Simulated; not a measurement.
# Mg2B, PBE: a self-consistent calculation at fixed positions

Program: an electronic-structure code (development build), plane waves with its own PAW datasets. The cell is a known structure type with other elements put in, then strained and with its atoms displaced. It was generated, and needn't be a real material.

## Input

Lengths are in Å, energies in eV and positions fractional. Keys for the starting density, mixing and convergence are left out.

```yaml
crystal:
  lattice:
    - [-0.071556, 2.904948, 3.082152]
    - [2.882484, -0.004171, 3.014767]
    - [2.900964, 2.856042, -0.022651]
  atoms:
    - { symbol: Mg, position: [0.229288, 0.314796, 0.166805] }
    - { symbol: Mg, position: [0.760418, 0.721116, 0.850727] }
    - { symbol: B, position: [0.063427, 0.999903, 0.066615] }
kpoints:
  mp_grid: { grid: [5, 5, 5], shift: [0.5, 0.0, 0.0] }
magnetization:
  spin_polarized: false
scf:
  occupations: { method: fermi_dirac }
  lower_state_search: "off"
hamiltonian:
  pseudopotentials: { kind: paw }
  xc: pbe
basis:
  ecutwfc: 420
```

## Result

- Free energy: -4000.9685 eV per cell, -1333.6562 eV per atom (its zero depends on the PAW datasets)
- Energy extrapolated to zero smearing: -4000.9454 eV per cell
- Valence electrons: 23
- k-points at the start of the run: 63
- Spin: not polarised

Electrons near each atom are the smooth valence density's integral over a sphere (radii in Å: Mg 1.40, B 1.15). The spheres may overlap, only waves up to 11 Å⁻¹ are summed, and the values aren't ionic charges.

| Atom | Electrons |
|---|---|
| Mg 1 | 9.29 |
| Mg 2 | 9.10 |
| B 3 | 2.57 |

Long-wave Fourier components of the smooth valence density, as its integral over the cell times exp(-iG·r), in electrons:

| h k l | d, Å | Re | Im |
|---|---|---|---|
| 1 0 0 | 3.482 | 3.13 | -0.67 |
| 0 0 1 | 3.405 | 9.81 | -1.19 |
| 0 1 0 | 3.381 | -2.62 | 0.49 |
| 1 1 1 | 3.373 | -4.40 | -0.54 |
| 1 1 0 | 3.058 | -12.6 | 0.52 |
| 0 1 1 | 2.926 | -12.0 | 1.69 |
| 1 0 1 | 2.882 | -9.92 | -0.75 |
| 1 0 -1 | 2.147 | 11.2 | 0.91 |
| 2 1 1 | 2.113 | 10.6 | -1.52 |
| 1 2 1 | 2.083 | 11.5 | -3.14 |
| 0 1 -1 | 2.082 | 8.03 | -0.26 |
| 1 -1 0 | 2.072 | 11.1 | 1.42 |
| 1 1 2 | 2.035 | 6.67 | -1.74 |
| 2 1 0 | 1.853 | 1.18 | -0.25 |

This state isn't known to be the ground state.
